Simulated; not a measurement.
# O8Ta2Lu2, a composed functional: a self-consistent calculation at fixed positions

Program: an electronic-structure code (development build), plane waves with its own PAW datasets. The cell matches entry 1530904 of the Crystallography Open Database, at 1.029 times its volume per atom.

## Input

Lengths are in Å, energies in eV and positions fractional. Keys for the starting density, mixing and convergence are left out.

```yaml
crystal:
  lattice:
    - [5.290195, 0.0, 0.0]
    - [0.0, 5.475958, 0.0]
    - [-0.541286, 0.0, 5.081748]
  atoms:
    - { symbol: O, position: [0.0995, 0.0844, 0.2505] }
    - { symbol: O, position: [0.4005, 0.0844, 0.7495] }
    - { symbol: O, position: [0.9005, 0.9156, 0.7495] }
    - { symbol: O, position: [0.5995, 0.9156, 0.2505] }
    - { symbol: O, position: [0.5018, 0.433, 0.2704] }
    - { symbol: O, position: [0.9982, 0.433, 0.7296] }
    - { symbol: O, position: [0.4982, 0.567, 0.7296] }
    - { symbol: O, position: [0.0018, 0.567, 0.2704] }
    - { symbol: Ta, position: [0.25, 0.3038, 0.0] }
    - { symbol: Ta, position: [0.75, 0.6962, 0.0] }
    - { symbol: Lu, position: [0.25, 0.7681, 0.5] }
    - { symbol: Lu, position: [0.75, 0.2319, 0.5] }
kpoints:
  mp_grid: { grid: [4, 4, 4], shift: [0.0, 0.0, 0.5] }
magnetization:
  spin_polarized: false
scf:
  occupations: { method: fermi_dirac, width: 0.0832 }
  lower_state_search: "off"
hamiltonian:
  pseudopotentials: { kind: paw }
  xc:
    exchange: { pbe: { weight: 1.0, kappa: 0.94, mu: 0.1174 } }
    correlation: { pbe: { weight: 1.0, beta: 0.0826 } }
basis:
  ecutwfc: 420
```

## Result

- Free energy: -53195.0300 eV per cell, -4432.9192 eV per atom (its zero depends on the PAW datasets)
- Energy extrapolated to zero smearing: -53195.0300 eV per cell
- Valence electrons: 124
- k-points at the start of the run: 24
- Spin: not polarised

Electrons near each atom are the smooth valence density's integral over a sphere (radii in Å: O 0.95, Ta 1.40, Lu 1.40). The spheres may overlap, only waves up to 11 Å⁻¹ are summed, and the values aren't ionic charges.

| Atom | Electrons |
|---|---|
| O 1 | 5.67 |
| O 2 | 5.67 |
| O 3 | 5.67 |
| O 4 | 5.67 |
| O 5 | 5.80 |
| O 6 | 5.80 |
| O 7 | 5.80 |
| O 8 | 5.80 |
| Ta 9 | 11.58 |
| Ta 10 | 11.58 |
| Lu 11 | 23.32 |
| Lu 12 | 23.32 |

Long-wave Fourier components of the smooth valence density, as its integral over the cell times exp(-iG·r), in electrons:

| h k l | d, Å | Re | Im |
|---|---|---|---|
| 0 1 0 | 5.476 | -2.64 | 0.00 |
| 0 0 1 | 5.082 | -26.2 | 0.00 |
| 1 1 0 | 3.794 | 17.2 | 0.00 |
| 1 -1 0 | 3.794 | -17.2 | 0.00 |
| 0 1 1 | 3.725 | -7.20 | 0.00 |
| 0 1 -1 | 3.725 | -7.20 | 0.00 |
| 1 1 -1 | 3.158 | -47.9 | 0.00 |
| 1 -1 -1 | 3.158 | 47.9 | 0.00 |
| 1 1 1 | 2.934 | -45.6 | 0.00 |
| 1 -1 1 | 2.934 | 45.6 | 0.00 |
| 0 2 0 | 2.738 | -21.3 | 0.00 |
| 2 0 0 | 2.630 | -21.2 | 0.00 |
| 0 0 2 | 2.541 | 10.0 | 0.00 |
| 2 0 -1 | 2.444 | 33.3 | 0.00 |

This state isn't known to be the ground state.
